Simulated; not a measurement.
# Ba2BiYO6, PBE: a self-consistent calculation at fixed positions

Program: an electronic-structure code (development build), plane waves with its own PAW datasets. The cell is strained, with displaced atoms. It was generated, and needn't be a real material.

## Input

Lengths are in Å, energies in eV and positions fractional. Keys for the starting density, mixing and convergence are left out.

```yaml
crystal:
  lattice:
    - [-0.005331, 4.309702, 4.334076]
    - [4.223224, 0.005957, 4.322789]
    - [4.247692, 4.322883, -0.018511]
  atoms:
    - { symbol: Ba, position: [0.174429, 0.300188, 0.280389] }
    - { symbol: Ba, position: [0.769431, 0.760157, 0.767514] }
    - { symbol: Bi, position: [0.021262, 0.930386, 0.050021] }
    - { symbol: "Y", position: [0.511182, 0.492608, 0.496232] }
    - { symbol: O, position: [0.749378, 0.263976, 0.266432] }
    - { symbol: O, position: [0.215547, 0.718872, 0.261739] }
    - { symbol: O, position: [0.238155, 0.700566, 0.784597] }
    - { symbol: O, position: [0.794945, 0.22088, 0.82723] }
    - { symbol: O, position: [0.190895, 0.265073, 0.765136] }
    - { symbol: O, position: [0.799939, 0.731038, 0.236956] }
kpoints:
  mp_grid: { grid: [4, 4, 4], shift: [0.0, 0.0, 0.5] }
magnetization:
  spin_polarized: false
scf:
  occupations: { method: fermi_dirac }
  lower_state_search: "off"
hamiltonian:
  pseudopotentials: { kind: paw }
  xc: pbe
basis:
  ecutwfc: 420
```

## Result

- Free energy: -31552.6311 eV per cell, -3155.2631 eV per atom (its zero depends on the PAW datasets)
- Energy extrapolated to zero smearing: -31552.6311 eV per cell
- Valence electrons: 82
- k-points at the start of the run: 32
- Spin: not polarised

Electrons near each atom are the smooth valence density's integral over a sphere (radii in Å: Ba 1.40, Bi 1.40, Y 1.40, O 0.95). The spheres may overlap, only waves up to 11 Å⁻¹ are summed, and the values aren't ionic charges.

| Atom | Electrons |
|---|---|
| Ba 1 | 7.46 |
| Ba 2 | 7.36 |
| Bi 3 | 14.09 |
| Y 4 | 9.33 |
| O 5 | 5.72 |
| O 6 | 5.92 |
| O 7 | 5.72 |
| O 8 | 5.66 |
| O 9 | 5.60 |
| O 10 | 5.89 |

Long-wave Fourier components of the smooth valence density, as the integral over the cell of the density times exp(-iG·r), in electrons:

| h k l | d, Å | Re | Im |
|---|---|---|---|
| 0 0 1 | 4.982 | 6.07 | -4.18 |
| 1 0 0 | 4.962 | 13.8 | -0.28 |
| 1 1 1 | 4.954 | 6.21 | -0.34 |
| 0 1 0 | 4.944 | -2.81 | 4.14 |
| 1 1 0 | 4.338 | 16.2 | 5.88 |
| 1 0 1 | 4.313 | 17.7 | -3.21 |
| 0 1 1 | 4.238 | 17.3 | 5.10 |
| 0 1 -1 | 3.061 | 9.61 | 3.31 |
| 2 1 1 | 3.056 | 13.7 | -0.62 |
| 1 0 -1 | 3.042 | 10.9 | 3.21 |
| 1 1 2 | 3.030 | 13.0 | 0.11 |
| 1 2 1 | 3.021 | 9.48 | 0.35 |
| 1 -1 0 | 3.016 | 8.35 | 0.15 |
| 1 1 -1 | 2.616 | 1.29 | 4.69 |

This state isn't known to be the ground state.
